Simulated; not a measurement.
# Co2F4, a composed functional: a self-consistent calculation at fixed positions

Program: an electronic-structure code (development build), plane waves with its own PAW datasets. The cell is strained, with displaced atoms. It was generated, and needn't be a real material.

## Input

Lengths are in Å, energies in eV and positions fractional. Keys for the starting density, mixing and convergence are left out.

```yaml
crystal:
  lattice:
    - [4.549934, 0.020054, 0.008492]
    - [0.020054, 4.842746, -0.010997]
    - [0.005755, -0.007452, 3.232623]
  atoms:
    - { symbol: Co, position: [0.000319, 0.939051, 0.92886], spin: 3.0 }
    - { symbol: Co, position: [0.532494, 0.509903, 0.481562], spin: -3.0 }
    - { symbol: F, position: [0.304876, 0.283815, 0.956359] }
    - { symbol: F, position: [0.226274, 0.726432, 0.45455] }
    - { symbol: F, position: [0.673587, 0.709325, 0.033271] }
    - { symbol: F, position: [0.803583, 0.172517, 0.495591] }
kpoints:
  mp_grid: { grid: [2, 2, 3], shift: [0, 0, 0] }
magnetization:
  spin_polarized: true
scf:
  occupations: { method: fermi_dirac, width: 0.0156 }
hamiltonian:
  pseudopotentials: { kind: paw }
  xc: { exchange: pbe, correlation: pbe, exx: { coeff: 0.221 } }
basis:
  ecutwfc: 420
```

## Result

The hybrid ran on the mesh above. Its free energy and density were then corrected to a 4×4×6 mesh, by adding the change that a PBE run showed between the two meshes.

- Free energy: -13483.9723 eV per cell, -2247.3287 eV per atom (its zero depends on the PAW datasets)
- Valence electrons: 62
- k-points at the start of the run: 8
- Spin: collinear
- Total spin moment of the cell: about 0.0 μB

Electrons near each atom are the smooth valence density's integral over a sphere (radii in Å: Co 1.39, F 0.96). The spheres may overlap, only waves up to 11 Å⁻¹ are summed, and the values aren't ionic charges. The spin moments are the program's own, from other spheres that don't overlap.

| Atom | Electrons | Spin moment, μB |
|---|---|---|
| Co 1 | 16.17 | 2.56 |
| Co 2 | 16.96 | -2.44 |
| F 3 | 6.73 | -0.02 |
| F 4 | 6.84 | -0.01 |
| F 5 | 6.83 | -0.02 |
| F 6 | 6.75 | 0.03 |

Long-wave Fourier components of the smooth valence density, as the integral over the cell of the density times exp(-iG·r), in electrons:

| h k l | d, Å | Re | Im |
|---|---|---|---|
| 0 1 0 | 4.843 | -1.97 | 6.84 |
| 1 0 0 | 4.550 | -1.80 | 2.21 |
| 1 1 0 | 3.330 | 26.5 | 3.19 |
| 1 -1 0 | 3.302 | 26.4 | -1.89 |
| 0 0 1 | 3.233 | -1.30 | 2.66 |
| 0 1 -1 | 2.694 | 15.5 | -3.29 |
| 0 1 1 | 2.683 | 19.3 | 9.06 |
| 1 0 1 | 2.640 | 16.6 | 3.57 |
| 1 0 -1 | 2.631 | 14.1 | -8.60 |
| 0 2 0 | 2.421 | 3.13 | 0.56 |
| 1 1 -1 | 2.320 | -14.3 | 2.35 |
| 1 1 1 | 2.319 | -20.2 | 5.18 |
| 1 -1 1 | 2.317 | 16.8 | -0.35 |
| 1 -1 -1 | 2.303 | 12.7 | -9.83 |

This state isn't known to be the ground state. The atoms' spin moments are those before the correction to the finer mesh. A hybrid can settle in a wrong state on a partly filled d or f shell, so these values are doubtful.
